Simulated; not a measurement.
# Cu2O5C2H4, PBE: a self-consistent calculation at fixed positions

Program: an electronic-structure code (development build), plane waves with its own PAW datasets. The cell is a crystal's, with a point defect. It was generated, and needn't be a real material.

## Input

Lengths are in Å, energies in eV and positions fractional. Keys for the starting density, mixing and convergence are left out.

```yaml
crystal:
  lattice:
    - [3.302816, -0.000181, -0.003826]
    - [-0.00033, 6.015956, -0.004136]
    - [-1.5114, -0.004857, 7.196742]
  atoms:
    - { symbol: Cu, position: [0.500168, 0.500877, 0.500783] }
    - { symbol: Cu, position: [0.491492, 0.011548, 0.497974] }
    - { symbol: O, position: [0.095506, 0.748634, 0.431347] }
    - { symbol: O, position: [0.883159, 0.254093, 0.552416] }
    - { symbol: O, position: [0.424432, 0.447483, 0.231283] }
    - { symbol: O, position: [0.595186, 0.949291, 0.780572] }
    - { symbol: O, position: [0.41931, 0.061883, 0.221503] }
    - { symbol: C, position: [0.399778, 0.255536, 0.14674] }
    - { symbol: C, position: [0.583608, 0.751259, 0.841091] }
    - { symbol: H, position: [0.405811, 0.250407, 0.006862] }
    - { symbol: H, position: [0.612931, 0.755396, 0.005217] }
    - { symbol: H, position: [0.043074, 0.746593, 0.31327] }
    - { symbol: H, position: [0.946696, 0.248563, 0.683694] }
kpoints:
  mp_grid: { grid: [6, 3, 3], shift: [0.0, 0.0, 0.5] }
magnetization:
  spin_polarized: true
scf:
  occupations: { method: fermi_dirac, width: 0.1015 }
hamiltonian:
  pseudopotentials: { kind: paw }
  xc: pbe
total_charge: 2
basis:
  ecutwfc: 420
```

## Result

- Free energy: -16652.3357 eV per cell, -1280.9489 eV per atom (its zero depends on the PAW datasets)
- Energy extrapolated to zero smearing: -16652.2729 eV per cell
- Valence electrons: 78
- k-points at the start of the run: 28
- Spin: collinear
- Total spin moment of the cell: about 0.1 μB

Electrons near each atom are the smooth valence density's integral over a sphere (radii in Å: Cu 1.40, O 0.95, C 1.06, H 0.66). The spheres may overlap, only waves up to 11 Å⁻¹ are summed, and the values aren't ionic charges. The spin moments are the program's own, from other spheres that don't overlap.

| Atom | Electrons | Spin moment, μB |
|---|---|---|
| Cu 1 | 18.41 | 0.27 |
| Cu 2 | 18.47 | 0.02 |
| O 3 | 5.83 | 0.01 |
| O 4 | 5.77 | 0.01 |
| O 5 | 5.78 | 0.08 |
| O 6 | 5.74 | -0.04 |
| O 7 | 5.80 | -0.01 |
| C 8 | 5.25 | 0.00 |
| C 9 | 4.19 | -0.06 |
| H 10 | 0.91 | 0.00 |
| H 11 | 0.66 | -0.03 |
| H 12 | 1.40 | 0.00 |
| H 13 | 1.10 | 0.00 |

Long-wave Fourier components of the smooth valence density, as its integral over the cell times exp(-iG·r), in electrons:

| h k l | d, Å | Re | Im |
|---|---|---|---|
| 0 0 1 | 7.195 | -38.4 | -6.42 |
| 0 1 0 | 6.016 | 4.77 | -3.35 |
| 0 1 -1 | 4.618 | 6.27 | -3.96 |
| 0 1 1 | 4.612 | -3.47 | 5.63 |
| 0 0 2 | 3.598 | 23.2 | -0.33 |
| 1 0 0 | 3.232 | -37.9 | -2.21 |
| 1 0 -1 | 3.206 | 28.4 | -3.84 |
| 0 1 -2 | 3.089 | 8.73 | -2.02 |
| 0 1 2 | 3.086 | -16.2 | 1.36 |
| 0 2 0 | 3.008 | 23.6 | 0.21 |
| 1 -1 0 | 2.847 | -3.65 | -1.40 |
| 1 1 0 | 2.846 | -2.57 | 4.19 |
| 1 1 -1 | 2.829 | -15.4 | 2.73 |
| 1 -1 -1 | 2.829 | 18.3 | 5.82 |

This state isn't known to be the ground state.
